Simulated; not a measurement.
# Co3TbGa2Na, a composed functional: a self-consistent calculation at fixed positions

Program: an electronic-structure code (development build), plane waves with its own PAW datasets. The cell is a crystal's, with a point defect. It was generated, and needn't be a real material.

## Input

Lengths are in Å, energies in eV and positions fractional. Keys for the starting density, mixing and convergence are left out.

```yaml
crystal:
  lattice:
    - [4.648132, 8.250957, 0.061033]
    - [-4.7611, 8.316179, 0.000698]
    - [0.027816, 0.016431, 4.392678]
  atoms:
    - { symbol: Co, position: [0.510705, 0.498547, 0.56262] }
    - { symbol: Co, position: [0.456016, 0.008837, 0.428487] }
    - { symbol: Co, position: [0.018507, 0.501923, 0.464656] }
    - { symbol: Tb, position: [0.018436, 0.990114, 0.060869] }
    - { symbol: Ga, position: [0.371933, 0.282464, 0.014987] }
    - { symbol: Ga, position: [0.668777, 0.657629, 0.969804] }
    - { symbol: Na, position: [0.850015, 0.842225, 0.440941] }
kpoints:
  mp_grid: { grid: [3, 3, 4], shift: [0.0, 0.0, 0.0] }
magnetization:
  spin_polarized: false
scf:
  occupations: { method: fermi_dirac }
  lower_state_search: standard
hamiltonian:
  pseudopotentials: { kind: paw }
  xc: { exchange: r2scan, correlation: pbe }
basis:
  ecutwfc: 500
```

## Result

- Free energy: -34389.5040 eV per cell, -4912.7863 eV per atom (its zero depends on the PAW datasets)
- Energy extrapolated to zero smearing: -34389.0198 eV per cell
- Valence electrons: 105
- k-points at the start of the run: 19
- Spin: not polarised

Electrons near each atom are the smooth valence density's integral over a sphere (radii in Å: Co 1.39, Tb 1.40, Ga 1.40, Na 1.40). The spheres may overlap, only waves up to 11 Å⁻¹ are summed, and the values aren't ionic charges.

| Atom | Electrons |
|---|---|
| Co 1 | 15.74 |
| Co 2 | 15.82 |
| Co 3 | 15.80 |
| Tb 4 | 16.62 |
| Ga 5 | 11.45 |
| Ga 6 | 11.45 |
| Na 7 | 8.27 |

Long-wave Fourier components of the smooth valence density, as its integral over the cell times exp(-iG·r), in electrons:

| h k l | d, Å | Re | Im |
|---|---|---|---|
| 1 1 0 | 8.283 | -14.1 | 3.85 |
| 0 1 0 | 8.230 | -3.63 | 5.59 |
| 1 0 0 | 8.133 | -8.08 | 1.48 |
| 1 2 0 | 4.791 | 13.6 | 3.37 |
| 2 1 0 | 4.734 | 12.9 | 10.7 |
| 1 -1 0 | 4.704 | 28.3 | -14.1 |
| 0 0 1 | 4.392 | -13.6 | -11.0 |
| 2 2 0 | 4.141 | 39.7 | -6.72 |
| 0 2 0 | 4.115 | 40.0 | 1.28 |
| 2 0 0 | 4.066 | 45.6 | 7.57 |
| 1 1 1 | 3.893 | 21.5 | 4.31 |
| 1 0 1 | 3.889 | 4.62 | -10.7 |
| 0 1 -1 | 3.887 | 15.3 | 9.92 |
| 1 1 -1 | 3.868 | 13.3 | -15.8 |

This state isn't known to be the ground state.
